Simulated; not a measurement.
# Sb2YbMgBi, r2SCAN with spin-orbit coupling: a self-consistent calculation at fixed positions

Program: an electronic-structure code (development build), plane waves with its own PAW datasets. The cell is a crystal's, with a point defect. It was generated, and needn't be a real material.

## Input

Lengths are in Å, energies in eV and positions fractional. Keys for the starting density, mixing and convergence are left out.

```yaml
crystal:
  lattice:
    - [4.760911, -0.013347, 0.041571]
    - [-2.392015, 4.15544, -0.010467]
    - [0.067407, 0.019319, 7.773661]
  atoms:
    - { symbol: Sb, position: [0.679177, 0.362541, 0.243623] }
    - { symbol: Sb, position: [0.320792, 0.633583, 0.757511] }
    - { symbol: Yb, position: [0.977862, 0.985899, 0.009769], spin: 1, spin_axis: [0.00867, 0.00249, 0.99996] }
    - { symbol: Mg, position: [0.679034, 0.337341, 0.627949] }
    - { symbol: Bi, position: [0.335007, 0.660184, 0.360557] }
kpoints:
  mp_grid: { grid: [5, 4, 3], shift: [0.5, 0.5, 0.0] }
magnetization:
  noncollinear: true
  spin_orbit: true
scf:
  occupations: { method: fermi_dirac }
hamiltonian:
  pseudopotentials: { kind: paw_fr }
  xc: r2scan
basis:
  ecutwfc: 500
```

## Result

- Free energy: -41063.9070 eV per cell, -8212.7814 eV per atom (its zero depends on the PAW datasets)
- Energy extrapolated to zero smearing: -41063.8428 eV per cell
- Valence electrons: 79
- k-points at the start of the run: 60
- Spin: spinor wavefunctions, with every site's spin moment under 0.01 μB

Electrons near each atom are the smooth valence density's integral over a sphere (radii in Å: Sb 1.40, Yb 1.40, Mg 1.40, Bi 1.40). The spheres may overlap, only waves up to 11 Å⁻¹ are summed, and the values aren't ionic charges.

| Atom | Electrons |
|---|---|
| Sb 1 | 13.27 |
| Sb 2 | 13.22 |
| Yb 3 | 21.91 |
| Mg 4 | 8.79 |
| Bi 5 | 12.96 |

Long-wave Fourier components of the smooth valence density, as its integral over the cell times exp(-iG·r), in electrons:

| h k l | d, Å | Re | Im |
|---|---|---|---|
| 0 0 1 | 7.773 | 8.44 | -4.99 |
| 0 1 0 | 4.149 | -5.43 | 3.57 |
| 1 -1 0 | 4.139 | 1.18 | 3.73 |
| 1 0 0 | 4.119 | 0.59 | 0.83 |
| 0 0 2 | 3.886 | -5.02 | -0.12 |
| 1 -1 1 | 3.673 | 15.6 | -0.54 |
| 0 1 1 | 3.668 | 18.9 | 0.76 |
| 1 0 1 | 3.666 | 30.5 | 3.17 |
| 0 1 -1 | 3.652 | 28.0 | 1.35 |
| 1 -1 -1 | 3.634 | 31.1 | 0.60 |
| 1 0 -1 | 3.613 | 15.3 | 2.64 |
| 1 0 2 | 2.852 | 37.9 | 0.33 |
| 1 -1 2 | 2.851 | 9.68 | -1.86 |
| 0 1 2 | 2.843 | 14.8 | -1.74 |

This state isn't known to be the ground state.
